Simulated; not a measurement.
# Hg2F12Ca, a composed functional: a self-consistent calculation at fixed positions

Program: an electronic-structure code (development build), plane waves with its own PAW datasets. The cell is a known structure type with other elements put in, then strained and with its atoms displaced. It was generated, and needn't be a real material.

## Input

Lengths are in Å, energies in eV and positions fractional. Keys for the starting density, mixing and convergence are left out.

```yaml
crystal:
  lattice:
    - [5.189513, 0.029667, 0.011137]
    - [0.029667, 5.146479, -0.051848]
    - [0.018701, -0.087064, 8.553479]
  atoms:
    - { symbol: Hg, position: [0.997843, 0.504392, 0.280466] }
    - { symbol: Hg, position: [0.491722, 0.991745, 0.725278] }
    - { symbol: F, position: [0.261765, 0.757357, 0.27746] }
    - { symbol: F, position: [0.766717, 0.740914, 0.720962] }
    - { symbol: F, position: [0.738699, 0.238381, 0.278639] }
    - { symbol: F, position: [0.238422, 0.255634, 0.719662] }
    - { symbol: F, position: [0.007739, 0.505, 0.059217] }
    - { symbol: F, position: [0.500088, 0.996711, 0.939176] }
    - { symbol: F, position: [0.003612, 0.492744, 0.498173] }
    - { symbol: F, position: [0.502741, 0.001475, 0.504054] }
    - { symbol: Ca, position: [0.991463, 0.999305, 0.998127] }
    - { symbol: F, position: [0.262977, 0.243143, 0.279015] }
    - { symbol: F, position: [0.238377, 0.745993, 0.722931] }
    - { symbol: F, position: [0.738952, 0.750967, 0.277803] }
    - { symbol: F, position: [0.767001, 0.266013, 0.714296] }
kpoints:
  mp_grid: { grid: [4, 4, 2], shift: [0.5, 0.5, 0.0] }
magnetization:
  spin_polarized: false
scf:
  occupations: { method: fermi_dirac }
  lower_state_search: "off"
hamiltonian:
  pseudopotentials: { kind: paw }
  xc: { exchange: slater, correlation: none }
basis:
  ecutwfc: 420
```

## Result

- Free energy: -37610.7114 eV per cell, -2507.3808 eV per atom (its zero depends on the PAW datasets)
- Energy extrapolated to zero smearing: -37610.6154 eV per cell
- Valence electrons: 134
- k-points at the start of the run: 16
- Spin: not polarised

Electrons near each atom are the smooth valence density's integral over a sphere (radii in Å: Hg 1.40, F 0.96, Ca 1.40). The spheres may overlap, only waves up to 11 Å⁻¹ are summed, and the values aren't ionic charges.

| Atom | Electrons |
|---|---|
| Hg 1 | 19.97 |
| Hg 2 | 19.99 |
| F 3 | 6.62 |
| F 4 | 6.61 |
| F 5 | 6.60 |
| F 6 | 6.63 |
| F 7 | 6.69 |
| F 8 | 6.73 |
| F 9 | 6.61 |
| F 10 | 6.58 |
| Ca 11 | 8.13 |
| F 12 | 6.60 |
| F 13 | 6.67 |
| F 14 | 6.66 |
| F 15 | 6.55 |

Long-wave Fourier components of the smooth valence density, as its integral over the cell times exp(-iG·r), in electrons:

| h k l | d, Å | Re | Im |
|---|---|---|---|
| 0 0 1 | 8.552 | -8.72 | 0.31 |
| 1 0 0 | 5.189 | 7.89 | -0.58 |
| 0 1 0 | 5.145 | 7.12 | 1.30 |
| 0 1 -1 | 4.449 | 7.96 | -31.9 |
| 1 0 1 | 4.445 | 7.27 | -31.1 |
| 1 0 -1 | 4.428 | 5.41 | 30.9 |
| 0 1 1 | 4.370 | 7.08 | 33.6 |
| 0 0 2 | 4.276 | -46.4 | 0.43 |
| 1 1 0 | 3.675 | -45.1 | -1.08 |
| 1 -1 0 | 3.633 | -44.9 | -0.26 |
| 1 1 -1 | 3.390 | 8.93 | 1.15 |
| 1 -1 1 | 3.365 | 11.2 | 0.13 |
| 1 1 1 | 3.363 | 13.4 | 0.80 |
| 1 -1 -1 | 3.323 | 11.3 | 0.43 |

This state isn't known to be the ground state.
